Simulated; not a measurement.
# Sn2O2, a composed functional: a self-consistent calculation at fixed positions

Program: an electronic-structure code (development build), plane waves with its own PAW datasets. The cell matches entry 9011217 of the Crystallography Open Database, at 1.001 times its volume per atom.

## Input

Lengths are in Å, energies in eV and positions fractional. Keys for the starting density, mixing and convergence are left out.

```yaml
crystal:
  lattice:
    - [3.80368744, 0.0, 0.0]
    - [0.0, 3.80368744, 0.0]
    - [0.0, 0.0, 4.83920181]
  atoms:
    - { symbol: Sn, position: [0.5, 0.0, 0.2383] }
    - { symbol: Sn, position: [0.0, 0.5, 0.7617] }
    - { symbol: O, position: [0.0, 0.0, 0.0] }
    - { symbol: O, position: [0.5, 0.5, 0.0] }
kpoints:
  mp_grid: { grid: [5, 5, 4], shift: [0.5, 0.5, 0.0] }
magnetization:
  spin_polarized: false
scf:
  occupations: { method: fermi_dirac, width: 0.0157 }
  lower_state_search: "off"
hamiltonian:
  pseudopotentials: { kind: paw }
  xc: { exchange: { slater: 0.65, rpbe: 0.35 }, correlation: pbe }
basis:
  ecutwfc: 420
```

## Result

- Free energy: -12902.5853 eV per cell, -3225.6463 eV per atom (its zero depends on the PAW datasets)
- Energy extrapolated to zero smearing: -12902.5848 eV per cell
- Valence electrons: 40
- k-points at the start of the run: 18
- Spin: not polarised

Electrons near each atom are the smooth valence density's integral over a sphere (radii in Å: Sn 1.40, O 0.95). The spheres may overlap, only waves up to 11 Å⁻¹ are summed, and the values aren't ionic charges.

| Atom | Electrons |
|---|---|
| Sn 1 | 12.22 |
| Sn 2 | 12.22 |
| O 3 | 5.64 |
| O 4 | 5.64 |

Long-wave Fourier components of the smooth valence density, as its integral over the cell times exp(-iG·r), in electrons:

| h k l | d, Å | Re | Im |
|---|---|---|---|
| 0 0 1 | 4.839 | 12.2 | 0.00 |
| 0 1 1 | 2.990 | 0.00 | -16.1 |
| 0 1 -1 | 2.990 | 0.00 | 16.1 |
| 1 0 1 | 2.990 | 0.00 | 16.1 |
| 1 0 -1 | 2.990 | 0.00 | -16.1 |
| 1 1 0 | 2.690 | -6.49 | 0.00 |
| 1 -1 0 | 2.690 | -6.49 | 0.00 |
| 0 0 2 | 2.420 | -5.43 | 0.00 |
| 1 1 1 | 2.351 | 6.51 | 0.00 |
| 1 1 -1 | 2.351 | 6.51 | 0.00 |
| 1 -1 1 | 2.351 | 6.51 | 0.00 |
| 1 -1 -1 | 2.351 | 6.51 | 0.00 |
| 0 1 2 | 2.042 | 0.00 | -1.50 |
| 0 1 -2 | 2.042 | 0.00 | 1.50 |

This state isn't known to be the ground state.
